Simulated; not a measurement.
# Ag2Sn2Dy2, PBE: a self-consistent calculation at fixed positions

Program: an electronic-structure code (development build), plane waves with its own PAW datasets. The cell is strained, with displaced atoms. It was generated, and needn't be a real material.

## Input

Lengths are in Å, energies in eV and positions fractional. Keys for the starting density, mixing and convergence are left out.

```yaml
crystal:
  lattice:
    - [4.825904, -0.057206, -0.029822]
    - [-2.462494, 4.164518, -0.096784]
    - [-0.046767, -0.202261, 7.033403]
  atoms:
    - { symbol: Ag, position: [0.667827, 0.335681, 0.300385] }
    - { symbol: Ag, position: [0.327346, 0.665752, 0.819002] }
    - { symbol: Sn, position: [0.658066, 0.350106, 0.729794] }
    - { symbol: Sn, position: [0.360829, 0.676822, 0.214511] }
    - { symbol: Dy, position: [0.980538, 0.975338, 0.000718] }
    - { symbol: Dy, position: [0.009995, 0.977963, 0.51347] }
kpoints:
  mp_grid: { grid: [5, 4, 3], shift: [0.5, 0.0, 0.0] }
magnetization:
  spin_polarized: false
scf:
  occupations: { method: fermi_dirac }
  lower_state_search: "off"
hamiltonian:
  pseudopotentials: { kind: paw }
  xc: pbe
basis:
  ecutwfc: 420
```

## Result

- Free energy: -48436.0988 eV per cell, -8072.6831 eV per atom (its zero depends on the PAW datasets)
- Energy extrapolated to zero smearing: -48435.3072 eV per cell
- Valence electrons: 106
- k-points at the start of the run: 31
- Spin: not polarised

Electrons near each atom are the smooth valence density's integral over a sphere (radii in Å: Ag 1.40, Sn 1.40, Dy 1.40). The spheres may overlap, only waves up to 11 Å⁻¹ are summed, and the values aren't ionic charges.

| Atom | Electrons |
|---|---|
| Ag 1 | 18.14 |
| Ag 2 | 18.20 |
| Sn 3 | 12.39 |
| Sn 4 | 12.39 |
| Dy 5 | 17.94 |
| Dy 6 | 17.90 |

Long-wave Fourier components of the smooth valence density, as the integral over the cell of the density times exp(-iG·r), in electrons:

| h k l | d, Å | Re | Im |
|---|---|---|---|
| 0 0 1 | 7.025 | 3.16 | 0.90 |
| 1 -1 0 | 4.211 | 6.94 | -4.11 |
| 0 1 0 | 4.130 | 4.10 | 5.45 |
| 1 0 0 | 4.122 | 3.54 | 1.42 |
| 0 1 -1 | 3.651 | 6.11 | 12.0 |
| 1 -1 1 | 3.638 | -6.27 | 15.8 |
| 1 0 -1 | 3.619 | -9.62 | -11.7 |
| 1 -1 -1 | 3.586 | 4.19 | 12.9 |
| 0 0 2 | 3.512 | -9.78 | 10.1 |
| 1 0 1 | 3.495 | 6.96 | -6.39 |
| 0 1 1 | 3.476 | -7.89 | 11.9 |
| 0 1 -2 | 2.753 | 39.5 | 12.5 |
| 1 0 -2 | 2.728 | 38.9 | 4.86 |
| 1 -1 2 | 2.719 | 36.2 | -8.51 |

This state isn't known to be the ground state. Spin polarisation was switched off, and a magnetic state may lie much lower.
